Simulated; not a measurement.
# BiS2K, r2SCAN: a self-consistent calculation at fixed positions

Program: an electronic-structure code (development build), plane waves with its own PAW datasets. The cell is a crystal's, with a point defect. It was generated, and needn't be a real material.

## Input

Lengths are in Å, energies in eV and positions fractional. Keys for the starting density, mixing and convergence are left out.

```yaml
crystal:
  lattice:
    - [2.034491, 3.558922, 0.104239]
    - [-2.075659, 3.582691, 0.18934]
    - [-0.138049, -2.078247, 7.581187]
  atoms:
    - { symbol: Bi, position: [0.969781, 0.05265, 0.995879] }
    - { symbol: S, position: [0.454383, 0.545809, 0.487338] }
    - { symbol: S, position: [0.704257, 0.807444, 0.212957] }
    - { symbol: K, position: [0.267898, 0.228931, 0.758915] }
kpoints:
  mp_grid: { grid: [5, 5, 3], shift: [0.5, 0.5, 0.5] }
magnetization:
  spin_polarized: false
scf:
  occupations: { method: fermi_dirac }
  lower_state_search: "off"
hamiltonian:
  pseudopotentials: { kind: paw }
  xc: r2scan
basis:
  ecutwfc: 500
```

## Result

- Free energy: -15763.3578 eV per cell, -3940.8395 eV per atom (its zero depends on the PAW datasets)
- Energy extrapolated to zero smearing: -15763.3140 eV per cell
- Valence electrons: 36
- k-points at the start of the run: 38
- Spin: not polarised

Electrons near each atom are the smooth valence density's integral over a sphere (radii in Å: Bi 1.40, S 1.32, K 1.40). The spheres may overlap, only waves up to 11 Å⁻¹ are summed, and the values aren't ionic charges.

| Atom | Electrons |
|---|---|
| Bi 1 | 12.79 |
| S 2 | 4.99 |
| S 3 | 4.90 |
| K 4 | 7.98 |

Long-wave Fourier components of the smooth valence density, as the integral over the cell of the density times exp(-iG·r), in electrons:

| h k l | d, Å | Re | Im |
|---|---|---|---|
| 0 0 1 | 7.655 | 9.45 | 2.71 |
| 0 0 2 | 3.828 | 4.34 | 0.14 |
| 0 1 0 | 3.571 | 7.40 | -4.74 |
| 1 0 0 | 3.506 | 4.24 | -1.80 |
| 1 1 0 | 3.482 | 3.45 | -1.19 |
| 1 1 -1 | 3.478 | 4.30 | 1.33 |
| 1 0 -1 | 3.382 | 3.22 | 2.26 |
| 0 1 -1 | 3.341 | 3.22 | -3.50 |
| 0 1 1 | 3.140 | 18.5 | -2.96 |
| 1 0 1 | 3.023 | 17.4 | 3.11 |
| 1 1 1 | 2.931 | 4.54 | -3.55 |
| 1 1 -2 | 2.924 | 16.8 | -2.53 |
| 1 0 -2 | 2.799 | 4.54 | 3.21 |
| 0 1 -2 | 2.723 | 1.93 | 1.29 |

This state isn't known to be the ground state.
